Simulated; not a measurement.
# Eu6P8Pt, r2SCAN: a self-consistent calculation at fixed positions

Program: an electronic-structure code (development build), plane waves with its own PAW datasets. The cell is a crystal's, with a point defect. It was generated, and needn't be a real material.

## Input

Lengths are in Å, energies in eV and positions fractional. Keys for the starting density, mixing and convergence are left out.

```yaml
crystal:
  lattice:
    - [-7.342971, -0.153198, 3.111703]
    - [-0.117174, -0.053889, 5.936495]
    - [0.09494, 8.295223, 2.888019]
  atoms:
    - { symbol: Eu, position: [0.500108, 0.172772, 0.174041] }
    - { symbol: Eu, position: [0.502135, 0.858844, 0.823631] }
    - { symbol: Eu, position: [0.980816, 0.899437, 0.674278] }
    - { symbol: Eu, position: [0.00419, 0.590792, 0.332072] }
    - { symbol: P, position: [0.85119, 0.810011, 0.010908] }
    - { symbol: P, position: [0.171416, 0.654216, 0.986621] }
    - { symbol: P, position: [0.678798, 0.899809, 0.505005] }
    - { symbol: P, position: [0.357447, 0.036331, 0.494158] }
    - { symbol: P, position: [0.30115, 0.399082, 0.837313] }
    - { symbol: P, position: [0.683467, 0.608497, 0.161911] }
    - { symbol: P, position: [0.188422, 0.000308, 0.334488] }
    - { symbol: P, position: [0.807657, 0.532706, 0.658178] }
    - { symbol: Eu, position: [0.00728, 0.276224, 0.991702] }
    - { symbol: Eu, position: [0.499164, 0.505908, 0.491906] }
    - { symbol: Pt, position: [0.095515, 0.376503, 0.659836] }
kpoints:
  mp_grid: { grid: [3, 4, 2], shift: [0.5, 0.5, 0.5] }
magnetization:
  spin_polarized: false
scf:
  occupations: { method: fermi_dirac, width: 0.0138 }
hamiltonian:
  pseudopotentials: { kind: paw }
  xc: r2scan
total_charge: -1
basis:
  ecutwfc: 500
```

## Result

- Free energy: -71251.1336 eV per cell, -4750.0756 eV per atom (its zero depends on the PAW datasets)
- Energy extrapolated to zero smearing: -71251.1217 eV per cell
- Valence electrons: 161
- k-points at the start of the run: 12
- Spin: not polarised

Electrons near each atom are the smooth valence density's integral over a sphere (radii in Å: Eu 1.40, P 1.39, Pt 1.40). The spheres may overlap, only waves up to 11 Å⁻¹ are summed, and the values aren't ionic charges.

| Atom | Electrons |
|---|---|
| Eu 1 | 14.75 |
| Eu 2 | 14.76 |
| Eu 3 | 14.80 |
| Eu 4 | 14.80 |
| P 5 | 4.77 |
| P 6 | 4.77 |
| P 7 | 4.97 |
| P 8 | 4.83 |
| P 9 | 4.82 |
| P 10 | 4.61 |
| P 11 | 4.66 |
| P 12 | 5.45 |
| Eu 13 | 14.81 |
| Eu 14 | 14.76 |
| Pt 15 | 17.48 |

Long-wave Fourier components of the smooth valence density, as its integral over the cell times exp(-iG·r), in electrons:

| h k l | d, Å | Re | Im |
|---|---|---|---|
| 0 0 1 | 8.317 | -9.77 | 14.5 |
| 1 0 0 | 7.277 | 13.5 | -8.37 |
| 1 0 -1 | 5.575 | -5.48 | -9.85 |
| 1 0 1 | 5.383 | 5.80 | 15.0 |
| 1 1 0 | 5.330 | -29.8 | 1.33 |
| 1 1 1 | 5.234 | 5.51 | -8.13 |
| 0 1 0 | 5.158 | -12.1 | -1.05 |
| 0 1 1 | 5.149 | 6.28 | -4.92 |
| 0 0 2 | 4.159 | -2.99 | -9.61 |
| 1 1 -1 | 3.990 | -21.9 | -8.64 |
| 0 1 -1 | 3.882 | 20.6 | -16.7 |
| 1 1 2 | 3.872 | 29.4 | -14.1 |
| 0 1 2 | 3.870 | -30.4 | -11.2 |
| 2 1 0 | 3.764 | -10.5 | 5.24 |

This state isn't known to be the ground state.
